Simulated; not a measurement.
# S8Y4K2Cu2, PBE: a self-consistent calculation at fixed positions

Program: an electronic-structure code (development build), plane waves with its own PAW datasets. The cell is strained, with displaced atoms. It was generated, and needn't be a real material.

## Input

Lengths are in Å, energies in eV and positions fractional. Keys for the starting density, mixing and convergence are left out.

```yaml
crystal:
  lattice:
    - [3.963319, -0.002408, -0.00836]
    - [1.985731, -6.688807, -0.010984]
    - [0.028948, -0.013936, -13.725784]
  atoms:
    - { symbol: S, position: [0.295466, 0.497652, 0.386262] }
    - { symbol: S, position: [0.742324, 0.531537, 0.898074] }
    - { symbol: S, position: [0.763739, 0.50885, 0.610512] }
    - { symbol: S, position: [0.282911, 0.480538, 0.111587] }
    - { symbol: "Y", position: [0.3409, 0.262918, 0.931919] }
    - { symbol: "Y", position: [0.645392, 0.725976, 0.427251] }
    - { symbol: "Y", position: [0.657953, 0.734132, 0.052265] }
    - { symbol: "Y", position: [0.339533, 0.253048, 0.574619] }
    - { symbol: S, position: [0.04828, 0.00663, 0.989648] }
    - { symbol: S, position: [0.987204, 0.004237, 0.49375] }
    - { symbol: K, position: [0.140346, 0.751005, 0.740101] }
    - { symbol: K, position: [0.890229, 0.204887, 0.251059] }
    - { symbol: S, position: [0.402789, 0.133381, 0.745192] }
    - { symbol: S, position: [0.613126, 0.863519, 0.245149] }
    - { symbol: Cu, position: [0.874097, 0.329939, 0.745242] }
    - { symbol: Cu, position: [0.166086, 0.68093, 0.253743] }
kpoints:
  mp_grid: { grid: [5, 3, 2], shift: [0.5, 0.0, 0.5] }
magnetization:
  spin_polarized: false
scf:
  occupations: { method: fermi_dirac }
  lower_state_search: "off"
hamiltonian:
  pseudopotentials: { kind: paw }
  xc: pbe
basis:
  ecutwfc: 420
```

## Result

- Free energy: -38962.6626 eV per cell, -2435.1664 eV per atom (its zero depends on the PAW datasets)
- Energy extrapolated to zero smearing: -38962.6619 eV per cell
- Valence electrons: 148
- k-points at the start of the run: 15
- Spin: not polarised

Electrons near each atom are the smooth valence density's integral over a sphere (radii in Å: S 1.32, Y 1.40, K 1.40, Cu 1.40). The spheres may overlap, only waves up to 11 Å⁻¹ are summed, and the values aren't ionic charges.

| Atom | Electrons |
|---|---|
| S 1 | 5.57 |
| S 2 | 5.50 |
| S 3 | 5.54 |
| S 4 | 5.42 |
| Y 5 | 8.91 |
| Y 6 | 8.95 |
| Y 7 | 8.88 |
| Y 8 | 8.97 |
| S 9 | 5.42 |
| S 10 | 5.36 |
| K 11 | 7.85 |
| K 12 | 7.86 |
| S 13 | 5.57 |
| S 14 | 5.51 |
| Cu 15 | 18.85 |
| Cu 16 | 18.89 |

Long-wave Fourier components of the smooth valence density, as the integral over the cell of the density times exp(-iG·r), in electrons:

| h k l | d, Å | Re | Im |
|---|---|---|---|
| 0 0 1 | 13.726 | -0.68 | 0.79 |
| 0 0 2 | 6.863 | -23.0 | 0.43 |
| 0 1 0 | 6.688 | -20.5 | 1.05 |
| 0 1 1 | 6.017 | 37.2 | -1.74 |
| 0 1 -1 | 6.007 | -37.0 | 2.39 |
| 0 1 2 | 4.795 | 7.35 | 0.31 |
| 0 1 -2 | 4.785 | 14.4 | 0.09 |
| 0 0 3 | 4.575 | 8.41 | 1.96 |
| 1 1 0 | 3.801 | 3.17 | -3.98 |
| 1 0 0 | 3.799 | 13.0 | -4.03 |
| 0 1 3 | 3.780 | -1.02 | 5.23 |
| 0 1 -3 | 3.772 | -3.45 | -1.64 |
| 1 1 1 | 3.668 | 20.0 | -7.99 |
| 1 0 1 | 3.664 | -13.2 | 2.84 |

This state isn't known to be the ground state.
